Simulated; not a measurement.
# Y4Rh12B3Si, r2SCAN: a self-consistent calculation at fixed positions

Program: an electronic-structure code (development build), plane waves with its own PAW datasets. The cell is a crystal's, with a point defect. It was generated, and needn't be a real material.

## Input

Lengths are in Å, energies in eV and positions fractional. Keys for the starting density, mixing and convergence are left out.

```yaml
crystal:
  lattice:
    - [4.220672, 0.008507, -4.257578]
    - [-0.001905, 8.444135, -0.018919]
    - [4.211741, -0.010412, 4.248647]
  atoms:
    - { symbol: "Y", position: [0.965357, 0.999286, 0.003592] }
    - { symbol: "Y", position: [0.009809, 0.505164, 0.96934] }
    - { symbol: "Y", position: [0.488402, 0.010062, 0.462387] }
    - { symbol: "Y", position: [0.480037, 0.49416, 0.473804] }
    - { symbol: Rh, position: [0.193665, 0.22907, 0.777792] }
    - { symbol: Rh, position: [0.222552, 0.74763, 0.708574] }
    - { symbol: Rh, position: [0.766444, 0.263376, 0.273308] }
    - { symbol: Rh, position: [0.744953, 0.72705, 0.247694] }
    - { symbol: Rh, position: [0.01614, 0.017412, 0.546431] }
    - { symbol: Rh, position: [0.009549, 0.493579, 0.479721] }
    - { symbol: Rh, position: [0.544215, 0.99926, 0.993683] }
    - { symbol: Rh, position: [0.514836, 0.499422, 0.041394] }
    - { symbol: Rh, position: [0.193558, 0.265251, 0.2765] }
    - { symbol: Rh, position: [0.285231, 0.752543, 0.256857] }
    - { symbol: Rh, position: [0.751329, 0.252485, 0.765927] }
    - { symbol: Rh, position: [0.775823, 0.747533, 0.723152] }
    - { symbol: B, position: [0.013222, 0.272853, 0.510909] }
    - { symbol: B, position: [0.008185, 0.770384, 0.476052] }
    - { symbol: Si, position: [0.474607, 0.241463, 0.95391] }
    - { symbol: B, position: [0.505169, 0.713319, 0.037798] }
kpoints:
  mp_grid: { grid: [3, 2, 3], shift: [0.0, 0.5, 0.5] }
magnetization:
  spin_polarized: false
scf:
  occupations: { method: cold, width: 0.0197 }
  lower_state_search: "off"
hamiltonian:
  pseudopotentials: { kind: paw }
  xc: r2scan
basis:
  ecutwfc: 500
```

## Result

- Free energy: -93539.6470 eV per cell, -4676.9823 eV per atom (its zero depends on the PAW datasets)
- Energy extrapolated to zero smearing: -93539.6468 eV per cell
- Valence electrons: 261
- k-points at the start of the run: 9
- Spin: not polarised

Electrons near each atom are the smooth valence density's integral over a sphere (radii in Å: Y 1.40, Rh 1.40, B 1.15, Si 1.40). The spheres may overlap, only waves up to 11 Å⁻¹ are summed, and the values aren't ionic charges.

| Atom | Electrons |
|---|---|
| Y 1 | 9.08 |
| Y 2 | 8.96 |
| Y 3 | 8.90 |
| Y 4 | 9.05 |
| Rh 5 | 17.02 |
| Rh 6 | 16.52 |
| Rh 7 | 16.52 |
| Rh 8 | 16.68 |
| Rh 9 | 16.57 |
| Rh 10 | 16.69 |
| Rh 11 | 16.58 |
| Rh 12 | 16.86 |
| Rh 13 | 16.83 |
| Rh 14 | 16.67 |
| Rh 15 | 16.73 |
| Rh 16 | 16.37 |
| B 17 | 4.28 |
| B 18 | 3.50 |
| Si 19 | 5.73 |
| B 20 | 3.80 |

Long-wave Fourier components of the smooth valence density, as its integral over the cell times exp(-iG·r), in electrons:

| h k l | d, Å | Re | Im |
|---|---|---|---|
| 0 1 0 | 8.444 | -4.11 | -3.66 |
| 1 0 0 | 5.995 | 13.3 | 4.22 |
| 0 0 1 | 5.982 | -6.60 | -3.43 |
| 1 1 0 | 4.895 | 1.32 | -10.4 |
| 0 1 -1 | 4.889 | -0.66 | -16.5 |
| 1 -1 0 | 4.882 | -0.26 | 11.4 |
| 0 1 1 | 4.873 | 4.21 | 10.4 |
| 1 0 -1 | 4.253 | -32.7 | -4.56 |
| 0 2 0 | 4.222 | -31.2 | -4.93 |
| 1 0 1 | 4.216 | -32.0 | 26.1 |
| 1 1 -1 | 3.805 | 7.36 | 3.37 |
| 1 -1 -1 | 3.792 | -5.02 | 1.76 |
| 1 -1 1 | 3.773 | 12.0 | 4.41 |
| 1 1 1 | 3.771 | -10.4 | 6.06 |

This state isn't known to be the ground state.
